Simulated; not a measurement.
# Pd5ZnSe, LDA +U with spin-orbit coupling: a self-consistent calculation at fixed positions

Program: an electronic-structure code (development build), plane waves with its own PAW datasets. The cell is strained, with displaced atoms. It was generated, and needn't be a real material.

## Input

Lengths are in Å, energies in eV and positions fractional. Keys for the starting density, mixing and convergence are left out.

```yaml
crystal:
  lattice:
    - [4.032076, 0.00711, -0.014525]
    - [0.00711, 4.0194, 0.022086]
    - [-0.025511, 0.038791, 7.064964]
  atoms:
    - { symbol: Pd, position: [0.488189, 0.985065, 0.709408], spin: 1, spin_axis: [-0.00361, 0.00549, 0.99998] }
    - { symbol: Pd, position: [0.012642, 0.497679, 0.715882], spin: 1, spin_axis: [-0.00361, 0.00549, 0.99998] }
    - { symbol: Pd, position: [0.477107, 0.986724, 0.26428], spin: 1, spin_axis: [-0.00361, 0.00549, 0.99998] }
    - { symbol: Pd, position: [0.986594, 0.502051, 0.268312], spin: 1, spin_axis: [-0.00361, 0.00549, 0.99998] }
    - { symbol: Pd, position: [0.997133, 0.016204, 0.002656], spin: 1, spin_axis: [-0.00361, 0.00549, 0.99998] }
    - { symbol: Zn, position: [0.508989, 0.49326, 0.001875] }
    - { symbol: Se, position: [0.00794, 0.011474, 0.501469] }
kpoints:
  mp_grid: { grid: [5, 5, 3], shift: [0.5, 0.0, 0.0] }
magnetization:
  noncollinear: true
  spin_orbit: true
scf:
  occupations: { method: fermi_dirac }
hamiltonian:
  pseudopotentials: { kind: paw_fr }
  xc: lda
  hubbard:
    projectors: all-electron-ortho-atomic
    sites: [{ species: Pd, l: d, u: 4.17, j: 0.69 }]
basis:
  ecutwfc: 420
```

## Result

- Free energy: -42860.3561 eV per cell, -6122.9080 eV per atom (its zero depends on the PAW datasets)
- Energy extrapolated to zero smearing: -42860.3179 eV per cell
- Valence electrons: 118
- k-points at the start of the run: 75
- Spin: spinor wavefunctions, with every site's spin moment under 0.01 μB

Electrons near each atom are the smooth valence density's integral over a sphere (radii in Å: Pd 1.40, Zn 1.40, Se 1.40). The spheres may overlap, only waves up to 11 Å⁻¹ are summed, and the values aren't ionic charges.

| Atom | Electrons |
|---|---|
| Pd 1 | 17.38 |
| Pd 2 | 17.38 |
| Pd 3 | 17.36 |
| Pd 4 | 17.37 |
| Pd 5 | 17.30 |
| Zn 6 | 11.16 |
| Se 7 | 15.22 |

Eigenvalues of the Hubbard occupation matrices (spin and orbital together):

- Pd 1 4d: 0.89 0.89 0.95 0.95 0.96 0.96 0.98 0.98 0.99 0.99
- Pd 2 4d: 0.89 0.89 0.95 0.95 0.97 0.97 0.98 0.98 0.99 0.99
- Pd 3 4d: 0.90 0.90 0.95 0.95 0.97 0.97 0.98 0.98 0.98 0.98
- Pd 4 4d: 0.90 0.90 0.95 0.95 0.97 0.97 0.98 0.98 0.98 0.98
- Pd 5 4d: 0.95 0.95 0.96 0.96 0.96 0.96 0.97 0.97 0.99 0.99

Long-wave Fourier components of the smooth valence density, as its integral over the cell times exp(-iG·r), in electrons:

| h k l | d, Å | Re | Im |
|---|---|---|---|
| 0 0 1 | 7.064 | 1.91 | -1.02 |
| 1 0 0 | 4.032 | 17.0 | -2.82 |
| 0 1 0 | 4.019 | 16.7 | -0.29 |
| 0 0 2 | 3.532 | -14.8 | -7.39 |
| 1 0 -1 | 3.513 | -8.79 | 1.78 |
| 0 1 1 | 3.510 | -7.77 | -1.42 |
| 1 0 1 | 3.491 | -6.40 | 1.90 |
| 0 1 -1 | 3.477 | -8.21 | -1.07 |
| 1 1 0 | 2.852 | -14.6 | -6.81 |
| 1 -1 0 | 2.841 | -14.9 | 0.26 |
| 0 1 2 | 2.668 | 13.1 | -5.45 |
| 1 0 -2 | 2.667 | 12.9 | 1.27 |
| 1 -1 -1 | 2.648 | 18.0 | -0.10 |
| 1 0 2 | 2.647 | 11.5 | 3.16 |

This state isn't known to be the ground state.
